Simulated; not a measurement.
# Tl9Lu3, a composed functional: a self-consistent calculation at fixed positions

Program: an electronic-structure code (development build), plane waves with its own PAW datasets. The cell is a slab in vacuum. It was generated, and needn't be a real material.

## Input

Lengths are in Å, energies in eV and positions fractional. Keys for the starting density, mixing and convergence are left out.

```yaml
crystal:
  lattice:
    - [4.786959, 0.0, 0.0]
    - [0.04053, 4.665346, 0.0]
    - [0.0, 0.0, 29.55725247]
  atoms:
    - { symbol: Tl, position: [0.934167, 0.510735, 0.38115206] }
    - { symbol: Tl, position: [0.8096, 0.602123, 0.53753788] }
    - { symbol: Tl, position: [0.907165, 0.699834, 0.71242253] }
    - { symbol: Tl, position: [0.509627, 0.071709, 0.38424845] }
    - { symbol: Tl, position: [0.46414, 0.233961, 0.5426414] }
    - { symbol: Tl, position: [0.354143, 0.2498, 0.71177675] }
    - { symbol: Tl, position: [0.524385, 0.470663, 0.28757747] }
    - { symbol: Tl, position: [0.447237, 0.567628, 0.46437385] }
    - { symbol: Tl, position: [0.345518, 0.724458, 0.62611496] }
    - { symbol: Lu, position: [0.97194, 0.02982, 0.29031785] }
    - { symbol: Lu, position: [0.033881, 0.092802, 0.46054598] }
    - { symbol: Lu, position: [0.817215, 0.241599, 0.64263934] }
kpoints:
  mp_grid: { grid: [4, 4, 1], shift: [0.5, 0.0, 0.0] }
magnetization:
  spin_polarized: false
scf:
  occupations: { method: methfessel_paxton, width: 0.0207 }
  lower_state_search: "off"
hamiltonian:
  pseudopotentials: { kind: paw }
  xc:
    exchange: { pbe: { weight: 1.0, kappa: 0.681, mu: 0.2518 } }
    correlation: pbe
efield:
  axis: 3
  dipole_correction: true
basis:
  ecutwfc: 420
```

## Result

- Free energy: -147722.6808 eV per cell, -12310.2234 eV per atom (its zero depends on the PAW datasets)
- Energy extrapolated to zero smearing: -147722.6810 eV per cell
- Valence electrons: 192
- k-points at the start of the run: 8
- Spin: not polarised

Electrons near each atom are the smooth valence density's integral over a sphere (radii in Å: Tl 1.40, Lu 1.40). The spheres may overlap, only waves up to 11 Å⁻¹ are summed, and the values aren't ionic charges.

| Atom | Electrons |
|---|---|
| Tl 1 | 11.33 |
| Tl 2 | 11.52 |
| Tl 3 | 11.30 |
| Tl 4 | 11.32 |
| Tl 5 | 11.54 |
| Tl 6 | 11.31 |
| Tl 7 | 11.30 |
| Tl 8 | 11.46 |
| Tl 9 | 11.30 |
| Lu 10 | 22.64 |
| Lu 11 | 22.79 |
| Lu 12 | 22.77 |

Long-wave Fourier components of the smooth valence density, as its integral over the cell times exp(-iG·r), in electrons:

| h k l | d, Å | Re | Im |
|---|---|---|---|
| 0 0 1 | 29.557 | -121 | -2.81 |
| 0 0 2 | 14.779 | -3.18 | -0.38 |
| 0 0 3 | 9.852 | 40.3 | 0.44 |
| 0 0 4 | 7.389 | 9.39 | 13.4 |
| 0 0 5 | 5.912 | -38.8 | -31.1 |
| 0 0 6 | 4.926 | 7.58 | 29.5 |
| 1 0 0 | 4.787 | 20.2 | 17.6 |
| 1 0 1 | 4.725 | -11.2 | -19.1 |
| 1 0 -1 | 4.725 | -6.99 | 0.09 |
| 0 1 0 | 4.665 | 7.87 | -32.2 |
| 0 1 1 | 4.608 | -1.45 | 4.76 |
| 0 1 -1 | 4.608 | -4.03 | 37.6 |
| 1 0 2 | 4.554 | 0.17 | 3.19 |
| 1 0 -2 | 4.554 | -17.5 | -16.6 |

This state isn't known to be the ground state.
